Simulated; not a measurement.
# Y2Cr2N8, r2SCAN +U: a self-consistent calculation at fixed positions

Program: an electronic-structure code (development build), plane waves with its own PAW datasets. The cell is a known structure type with other elements put in, at an estimated volume. It was generated, and needn't be a real material.

## Input

Lengths are in Å, energies in eV and positions fractional. Keys for the starting density, mixing and convergence are left out.

```yaml
crystal:
  lattice:
    - [-3.5866216, 3.5866216, 3.1524144]
    - [3.5866216, -3.5866216, 3.1524144]
    - [3.5866216, 3.5866216, -3.1524144]
  atoms:
    - { symbol: "Y", position: [0.0, 0.0, 0.0] }
    - { symbol: "Y", position: [0.75, 0.25, 0.5] }
    - { symbol: Cr, position: [0.5, 0.5, 0.0] }
    - { symbol: Cr, position: [0.25, 0.75, 0.5] }
    - { symbol: "N", position: [0.514, 0.332, 0.182] }
    - { symbol: "N", position: [0.082, 0.4, 0.318] }
    - { symbol: "N", position: [0.15, 0.332, 0.818] }
    - { symbol: "N", position: [0.082, 0.764, 0.682] }
    - { symbol: "N", position: [0.236, 0.918, 0.318] }
    - { symbol: "N", position: [0.668, 0.486, 0.818] }
    - { symbol: "N", position: [0.6, 0.918, 0.682] }
    - { symbol: "N", position: [0.668, 0.85, 0.182] }
kpoints:
  mp_grid: { grid: [4, 4, 4], shift: [0.0, 0.0, 0.0] }
magnetization:
  spin_polarized: false
scf:
  occupations: { method: fermi_dirac }
  lower_state_search: "off"
hamiltonian:
  pseudopotentials: { kind: paw }
  xc: r2scan
  hubbard:
    projectors: all-electron-ortho-atomic
    sites: [{ species: Cr, l: d, u_eff: 4.15 }]
basis:
  ecutwfc: 500
```

## Result

- Free energy: -17552.6338 eV per cell, -1462.7195 eV per atom (its zero depends on the PAW datasets)
- Energy extrapolated to zero smearing: -17552.5127 eV per cell
- Valence electrons: 90
- k-points at the start of the run: 13
- Spin: not polarised

Electrons near each atom are the smooth valence density's integral over a sphere (radii in Å: Y 1.40, Cr 1.40, N 1.02). The spheres may overlap, only waves up to 11 Å⁻¹ are summed, and the values aren't ionic charges.

| Atom | Electrons |
|---|---|
| Y 1 | 9.01 |
| Y 2 | 9.01 |
| Cr 3 | 16.29 |
| Cr 4 | 16.29 |
| N 5 | 4.84 |
| N 6 | 4.84 |
| N 7 | 4.84 |
| N 8 | 4.84 |
| N 9 | 4.84 |
| N 10 | 4.84 |
| N 11 | 4.84 |
| N 12 | 4.84 |

Eigenvalues of the Hubbard occupation matrices (for one spin):

- Cr 3 3d: 0.40 0.44 0.49 0.49 0.49
- Cr 4 3d: 0.40 0.44 0.49 0.49 0.49

Long-wave Fourier components of the smooth valence density, as its integral over the cell times exp(-iG·r), in electrons:

| h k l | d, Å | Re | Im |
|---|---|---|---|
| 0 1 -1 | 4.736 | -5.41 | -5.41 |
| 1 0 -1 | 4.736 | -5.41 | 5.41 |
| 0 1 0 | 4.736 | -5.41 | 5.41 |
| 1 0 0 | 4.736 | -5.41 | -5.41 |
| 1 -1 1 | 3.587 | 38.3 | 0.00 |
| 1 -1 -1 | 3.587 | 38.3 | 0.00 |
| 0 1 -2 | 2.859 | -9.27 | 9.27 |
| 1 0 -2 | 2.859 | -9.27 | -9.27 |
| 1 -2 0 | 2.859 | -9.27 | 9.27 |
| 1 -2 1 | 2.859 | -9.27 | -9.27 |
| 2 -1 0 | 2.859 | -9.27 | 9.27 |
| 2 -1 -1 | 2.859 | -9.27 | -9.27 |
| 0 1 1 | 2.859 | -9.27 | -9.27 |
| 1 0 1 | 2.859 | -9.27 | 9.27 |

This state isn't known to be the ground state.
